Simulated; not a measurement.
# Sm12In4N4, a composed functional: a self-consistent calculation at fixed positions

Program: an electronic-structure code (development build), plane waves with its own PAW datasets. The cell is a crystal's, with a point defect. It was generated, and needn't be a real material. It carries a charge of -2 e.

## Input

Lengths are in Å, energies in eV and positions fractional. Keys for the starting density, mixing and convergence are left out.

```yaml
crystal:
  lattice:
    - [4.928466, -0.000256, -4.92246]
    - [0.005614, 9.833776, 0.006127]
    - [4.921666, 0.005871, 4.91566]
  atoms:
    - { symbol: Sm, position: [0.262689, 0.227494, 0.277511] }
    - { symbol: Sm, position: [0.239466, 0.75792, 0.260582] }
    - { symbol: Sm, position: [0.745137, 0.24051, 0.743036] }
    - { symbol: In, position: [0.751169, 0.773731, 0.698014] }
    - { symbol: Sm, position: [0.250494, 0.241915, 0.72292] }
    - { symbol: Sm, position: [0.278858, 0.755747, 0.74709] }
    - { symbol: Sm, position: [0.729315, 0.248909, 0.250623] }
    - { symbol: Sm, position: [0.74597, 0.743313, 0.255238] }
    - { symbol: Sm, position: [0.99991, 0.989344, 0.496521] }
    - { symbol: Sm, position: [0.975097, 0.487181, 0.511355] }
    - { symbol: Sm, position: [0.4816, 0.02055, 0.046457] }
    - { symbol: Sm, position: [0.49585, 0.49758, 0.013948] }
    - { symbol: "N", position: [0.965229, 0.255069, 0.51208] }
    - { symbol: "N", position: [0.998313, 0.732609, 0.528162] }
    - { symbol: "N", position: [0.488366, 0.24089, 0.993426] }
    - { symbol: "N", position: [0.512154, 0.757125, 0.973911] }
    - { symbol: In, position: [0.016876, 0.990511, 0.001027] }
    - { symbol: Sm, position: [0.043979, 0.49884, 0.999852] }
    - { symbol: In, position: [0.522171, 0.985082, 0.510746] }
    - { symbol: In, position: [0.498765, 0.487587, 0.499849] }
kpoints:
  mp_grid: { grid: [3, 2, 3], shift: [0.0, 0.0, 0.5] }
magnetization:
  spin_polarized: false
scf:
  occupations: { method: gaussian, width: 0.0682 }
  lower_state_search: "off"
hamiltonian:
  pseudopotentials: { kind: paw }
  xc:
    exchange: { pbe: { weight: 1.0, kappa: 1.035, mu: 0.2113 } }
    correlation: pbe
total_charge: -2
basis:
  ecutwfc: 420
```

## Result

- Free energy: -122718.3107 eV per cell, -6135.9155 eV per atom (its zero depends on the PAW datasets)
- Energy extrapolated to zero smearing: -122717.9676 eV per cell
- Valence electrons: 266
- k-points at the start of the run: 10
- Spin: not polarised

Electrons near each atom are the smooth valence density's integral over a sphere (radii in Å: Sm 1.40, In 1.40, N 1.02). The spheres may overlap, only waves up to 11 Å⁻¹ are summed, and the values aren't ionic charges.

| Atom | Electrons |
|---|---|
| Sm 1 | 13.90 |
| Sm 2 | 13.84 |
| Sm 3 | 13.91 |
| In 4 | 11.58 |
| Sm 5 | 13.86 |
| Sm 6 | 13.88 |
| Sm 7 | 13.88 |
| Sm 8 | 13.82 |
| Sm 9 | 13.85 |
| Sm 10 | 13.91 |
| Sm 11 | 13.96 |
| Sm 12 | 13.83 |
| N 13 | 4.86 |
| N 14 | 4.82 |
| N 15 | 4.85 |
| N 16 | 4.72 |
| In 17 | 11.52 |
| Sm 18 | 13.85 |
| In 19 | 11.61 |
| In 20 | 11.54 |

Long-wave Fourier components of the smooth valence density, as the integral over the cell of the density times exp(-iG·r), in electrons:

| h k l | d, Å | Re | Im |
|---|---|---|---|
| 0 1 0 | 9.834 | 3.34 | -4.28 |
| 1 0 0 | 6.966 | -3.58 | -4.53 |
| 0 0 1 | 6.956 | -8.99 | -4.76 |
| 1 -1 0 | 5.684 | -4.78 | -4.52 |
| 1 1 0 | 5.684 | -0.24 | 2.72 |
| 0 1 1 | 5.683 | -1.19 | -2.90 |
| 0 1 -1 | 5.674 | -4.09 | 0.64 |
| 1 0 1 | 4.925 | -21.1 | -5.38 |
| 1 0 -1 | 4.919 | -24.3 | -13.7 |
| 0 2 0 | 4.917 | -21.0 | 2.88 |
| 1 1 1 | 4.406 | 4.72 | 6.33 |
| 1 -1 1 | 4.402 | -14.4 | -2.62 |
| 1 -1 -1 | 4.402 | 4.20 | 1.14 |
| 1 1 -1 | 4.397 | 2.15 | 1.11 |

This state isn't known to be the ground state. Spin polarisation was switched off, and a magnetic state may lie much lower.
